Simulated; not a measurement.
# RhTlS2, a composed functional: a self-consistent calculation at fixed positions

Program: an electronic-structure code (development build), plane waves with its own PAW datasets. The cell is a known structure type with other elements put in, at an estimated volume. It was generated, and needn't be a real material.

## Input

Lengths are in Å, energies in eV and positions fractional. Keys for the starting density, mixing and convergence are left out.

```yaml
crystal:
  lattice:
    - [0.0, -1.87260367, 3.10873099]
    - [0.89640036, -1.64412069, -3.10873099]
    - [7.3465273, 0.0, 0.0]
  atoms:
    - { symbol: Rh, position: [0.5, 0.0, 0.5], spin: 1.0 }
    - { symbol: Tl, position: [0.0, 0.0, 0.0], spin: 0.0 }
    - { symbol: S, position: [0.77, 0.54, 0.69], spin: 0.0 }
    - { symbol: S, position: [0.23, 0.46, 0.31], spin: 0.0 }
kpoints:
  mp_grid: { grid: [4, 4, 2], shift: [0, 0, 0] }
magnetization:
  spin_polarized: true
scf:
  occupations: { method: methfessel_paxton, width: 0.0652 }
hamiltonian:
  pseudopotentials: { kind: paw }
  xc: { preset: r2scan0, exx: 0.139 }
basis:
  ecutwfc: 500
```

## Result

The hybrid ran on the mesh above. Its free energy and density were then corrected to a 6×6×3 mesh, by adding the change that an r2SCAN run showed between the two meshes.

- Free energy: -19684.7317 eV per cell, -4921.1829 eV per atom (its zero depends on the PAW datasets)
- Valence electrons: 42
- k-points at the start of the run: 14
- Spin: collinear
- Total spin moment of the cell: about 0.0 μB

Electrons near each atom are the smooth valence density's integral over a sphere (radii in Å: Rh 1.40, Tl 1.40, S 1.32). The spheres may overlap, only waves up to 11 Å⁻¹ are summed, and the values aren't ionic charges. The spin moments are the program's own, from other spheres that don't overlap.

| Atom | Electrons | Spin moment, μB |
|---|---|---|
| Rh 1 | 16.18 | 0.05 |
| Tl 2 | 11.21 | 0.01 |
| S 3 | 5.35 | -0.01 |
| S 4 | 5.35 | -0.01 |

Long-wave Fourier components of the smooth valence density, as its integral over the cell times exp(-iG·r), in electrons:

| h k l | d, Å | Re | Im |
|---|---|---|---|
| 0 0 1 | 7.041 | -8.00 | 0.00 |
| 0 0 2 | 3.521 | 15.1 | 0.00 |
| 1 0 0 | 3.109 | -3.10 | 0.00 |
| 1 -1 0 | 3.109 | -3.10 | 0.00 |
| 0 1 1 | 3.109 | -3.09 | 0.00 |
| 1 0 1 | 3.012 | 12.6 | 0.00 |
| 1 -1 -1 | 3.012 | 12.6 | 0.00 |
| 0 1 0 | 3.012 | 12.6 | 0.00 |
| 0 1 2 | 2.701 | 19.6 | 0.00 |
| 1 0 -1 | 2.701 | 19.6 | 0.00 |
| 1 -1 1 | 2.701 | 19.6 | 0.00 |
| 1 0 2 | 2.522 | -1.33 | 0.00 |
| 1 -1 -2 | 2.522 | -1.33 | 0.00 |
| 0 1 -1 | 2.522 | -1.32 | 0.00 |

This state isn't known to be the ground state.
